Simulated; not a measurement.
# Cl6ThCs2, a composed functional: a self-consistent calculation at fixed positions

Program: an electronic-structure code (development build), plane waves with its own PAW datasets. The cell is a crystal's, with a point defect. It was generated, and needn't be a real material.

## Input

Lengths are in Å, energies in eV and positions fractional. Keys for the starting density, mixing and convergence are left out.

```yaml
crystal:
  lattice:
    - [7.623247, 0.07493, -0.003019]
    - [-3.746732, 6.555343, -0.012381]
    - [-0.002394, -0.012719, 5.99941]
  atoms:
    - { symbol: Cl, position: [0.954255, 0.997668, 0.004646] }
    - { symbol: Cl, position: [0.167924, 0.794189, 0.247248] }
    - { symbol: Th, position: [0.180583, 0.365658, 0.271551] }
    - { symbol: Cl, position: [0.616454, 0.814174, 0.211724] }
    - { symbol: Cl, position: [0.818755, 0.131071, 0.74475] }
    - { symbol: Cl, position: [0.378584, 0.167368, 0.74238] }
    - { symbol: Cl, position: [0.806945, 0.620563, 0.751174] }
    - { symbol: Cs, position: [0.371493, 0.703634, 0.788741] }
    - { symbol: Cs, position: [0.657858, 0.34624, 0.281504] }
kpoints:
  mp_grid: { grid: [3, 3, 3], shift: [0.5, 0.5, 0.0] }
magnetization:
  spin_polarized: false
scf:
  occupations: { method: fermi_dirac, width: 0.0248 }
  lower_state_search: "off"
hamiltonian:
  pseudopotentials: { kind: paw }
  xc:
    exchange: { pbe: { weight: 1.0, kappa: 1.088, mu: 0.2624 } }
    correlation: lyp
basis:
  ecutwfc: 420
```

## Result

- Free energy: -31299.4957 eV per cell, -3477.7217 eV per atom (its zero depends on the PAW datasets)
- Energy extrapolated to zero smearing: -31299.4921 eV per cell
- Valence electrons: 72
- k-points at the start of the run: 14
- Spin: not polarised

Electrons near each atom are the smooth valence density's integral over a sphere (radii in Å: Cl 1.28, Th 1.40, Cs 1.40). The spheres may overlap, only waves up to 11 Å⁻¹ are summed, and the values aren't ionic charges.

| Atom | Electrons |
|---|---|
| Cl 1 | 6.16 |
| Cl 2 | 6.13 |
| Th 3 | 8.36 |
| Cl 4 | 6.19 |
| Cl 5 | 6.15 |
| Cl 6 | 6.14 |
| Cl 7 | 6.19 |
| Cs 8 | 6.69 |
| Cs 9 | 6.68 |

Long-wave Fourier components of the smooth valence density, as its integral over the cell times exp(-iG·r), in electrons:

| h k l | d, Å | Re | Im |
|---|---|---|---|
| 1 0 0 | 6.656 | -0.19 | 0.56 |
| 0 1 0 | 6.592 | 1.27 | 0.66 |
| 1 -1 0 | 6.543 | 2.62 | 4.39 |
| 0 0 1 | 5.999 | 6.08 | -2.11 |
| 1 0 -1 | 4.462 | 8.67 | 3.30 |
| 1 0 1 | 4.450 | -1.74 | -0.95 |
| 0 1 -1 | 4.446 | 5.44 | -0.13 |
| 0 1 1 | 4.428 | 6.75 | 8.60 |
| 1 -1 1 | 4.425 | 8.05 | 3.85 |
| 1 -1 -1 | 4.419 | 1.34 | 3.63 |
| 1 1 0 | 3.840 | 3.53 | 0.39 |
| 2 -1 0 | 3.811 | 5.70 | 4.11 |
| 1 -2 0 | 3.775 | 4.11 | 6.27 |
| 2 0 0 | 3.328 | -8.26 | 1.06 |

This state isn't known to be the ground state.
